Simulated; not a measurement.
# I2Rb2Au8, PBE: a self-consistent calculation at fixed positions

Program: an electronic-structure code (development build), plane waves with its own PAW datasets. The cell is a known structure type with other elements put in, at an estimated volume. It was generated, and needn't be a real material.

## Input

Lengths are in Å, energies in eV and positions fractional. Keys for the starting density, mixing and convergence are left out.

```yaml
crystal:
  lattice:
    - [6.39365, 0.0, 0.0]
    - [0.0, 6.39365, 0.0]
    - [0.0, 0.0, 8.370896]
  atoms:
    - { symbol: I, position: [0.25, 0.25, 0.5] }
    - { symbol: I, position: [0.75, 0.75, 0.5] }
    - { symbol: Rb, position: [0.25, 0.25, 0.0] }
    - { symbol: Rb, position: [0.75, 0.75, 0.0] }
    - { symbol: Au, position: [0.60807, 0.10807, 0.2934] }
    - { symbol: Au, position: [0.39193, 0.60807, 0.2934] }
    - { symbol: Au, position: [0.89193, 0.39193, 0.2934] }
    - { symbol: Au, position: [0.10807, 0.89193, 0.2934] }
    - { symbol: Au, position: [0.60807, 0.39193, 0.7066] }
    - { symbol: Au, position: [0.39193, 0.89193, 0.7066] }
    - { symbol: Au, position: [0.89193, 0.10807, 0.7066] }
    - { symbol: Au, position: [0.10807, 0.60807, 0.7066] }
kpoints:
  mp_grid: { grid: [3, 3, 2], shift: [0.0, 0.0, 0.5] }
magnetization:
  spin_polarized: false
scf:
  occupations: { method: fermi_dirac, width: 0.0172 }
  lower_state_search: "off"
hamiltonian:
  pseudopotentials: { kind: paw }
  xc: pbe
total_charge: -1
basis:
  ecutwfc: 420
```

## Result

- Free energy: -126741.4829 eV per cell, -10561.7902 eV per atom (its zero depends on the PAW datasets)
- Energy extrapolated to zero smearing: -126741.4739 eV per cell
- Valence electrons: 205
- k-points at the start of the run: 3
- Spin: not polarised

Electrons near each atom are the smooth valence density's integral over a sphere (radii in Å: I 1.40, Rb 1.40, Au 1.40). The spheres may overlap, only waves up to 11 Å⁻¹ are summed, and the values aren't ionic charges.

| Atom | Electrons |
|---|---|
| I 1 | 15.07 |
| I 2 | 15.07 |
| Rb 3 | 7.48 |
| Rb 4 | 7.48 |
| Au 5 | 17.79 |
| Au 6 | 17.79 |
| Au 7 | 17.79 |
| Au 8 | 17.79 |
| Au 9 | 17.79 |
| Au 10 | 17.79 |
| Au 11 | 17.79 |
| Au 12 | 17.79 |

Long-wave Fourier components of the smooth valence density, as its integral over the cell times exp(-iG·r), in electrons:

| h k l | d, Å | Re | Im |
|---|---|---|---|
| 0 0 1 | 8.371 | -53.8 | 0.00 |
| 1 1 0 | 4.521 | 9.75 | 0.00 |
| 1 -1 0 | 4.521 | -9.75 | 0.00 |
| 0 0 2 | 4.185 | -63.9 | 0.00 |
| 1 1 1 | 3.978 | 1.42 | 0.00 |
| 1 1 -1 | 3.978 | 1.42 | 0.00 |
| 1 -1 1 | 3.978 | -1.42 | 0.00 |
| 1 -1 -1 | 3.978 | -1.42 | 0.00 |
| 0 2 0 | 3.197 | -9.56 | 0.00 |
| 2 0 0 | 3.197 | -9.56 | 0.00 |
| 1 1 2 | 3.071 | -61.4 | 0.00 |
| 1 1 -2 | 3.071 | -61.4 | 0.00 |
| 1 -1 2 | 3.071 | 61.4 | 0.00 |
| 1 -1 -2 | 3.071 | 61.4 | 0.00 |

This state isn't known to be the ground state.
